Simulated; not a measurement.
# MgCl2, PBE: a self-consistent calculation at fixed positions

Program: an electronic-structure code (development build), plane waves with its own PAW datasets. The cell matches entry 9009129 of the Crystallography Open Database, at 0.976 times its volume per atom.

## Input

Lengths are in Å, energies in eV and positions fractional. Keys for the starting density, mixing and convergence are left out.

```yaml
crystal:
  lattice:
    - [3.56713, 0.0, 0.0]
    - [-1.783565, 3.089228, 0.0]
    - [0.0, -2.059482, 5.81593]
  atoms:
    - { symbol: Mg, position: [0.0, 0.0, 0.0] }
    - { symbol: Cl, position: [0.25, 0.5, 0.75] }
    - { symbol: Cl, position: [0.75, 0.5, 0.25] }
kpoints:
  mp_grid: { grid: [6, 6, 3], shift: [0.0, 0.5, 0.5] }
magnetization:
  spin_polarized: false
scf:
  occupations: { method: fermi_dirac }
  lower_state_search: "off"
hamiltonian:
  pseudopotentials: { kind: paw }
  xc: pbe
basis:
  ecutwfc: 420
```

## Result

- Free energy: -4088.2986 eV per cell, -1362.7662 eV per atom (its zero depends on the PAW datasets)
- Energy extrapolated to zero smearing: -4088.2986 eV per cell
- Valence electrons: 24
- k-points at the start of the run: 33
- Spin: not polarised

Electrons near each atom are the smooth valence density's integral over a sphere (radii in Å: Mg 1.40, Cl 1.28). The spheres may overlap, only waves up to 11 Å⁻¹ are summed, and the values aren't ionic charges.

| Atom | Electrons |
|---|---|
| Mg 1 | 9.01 |
| Cl 2 | 6.27 |
| Cl 3 | 6.27 |

Long-wave Fourier components of the smooth valence density, as its integral over the cell times exp(-iG·r), in electrons:

| h k l | d, Å | Re | Im |
|---|---|---|---|
| 0 0 1 | 5.816 | 8.71 | 0.00 |
| 1 0 0 | 3.042 | 7.05 | 0.00 |
| 0 1 -1 | 3.042 | 7.05 | 0.00 |
| 1 -1 0 | 3.042 | 7.05 | 0.00 |
| 1 0 -1 | 2.912 | 0.20 | 0.00 |
| 0 1 0 | 2.912 | 0.20 | 0.00 |
| 1 -1 1 | 2.912 | 0.20 | 0.00 |
| 0 0 2 | 2.908 | 0.25 | 0.00 |
| 0 1 -2 | 2.521 | 11.8 | 0.00 |
| 1 0 1 | 2.521 | 11.8 | 0.00 |
| 1 -1 -1 | 2.521 | 11.8 | 0.00 |
| 0 1 1 | 2.313 | 6.12 | 0.00 |
| 1 0 -2 | 2.313 | 6.12 | 0.00 |
| 1 -1 2 | 2.313 | 6.12 | 0.00 |

This state isn't known to be the ground state.
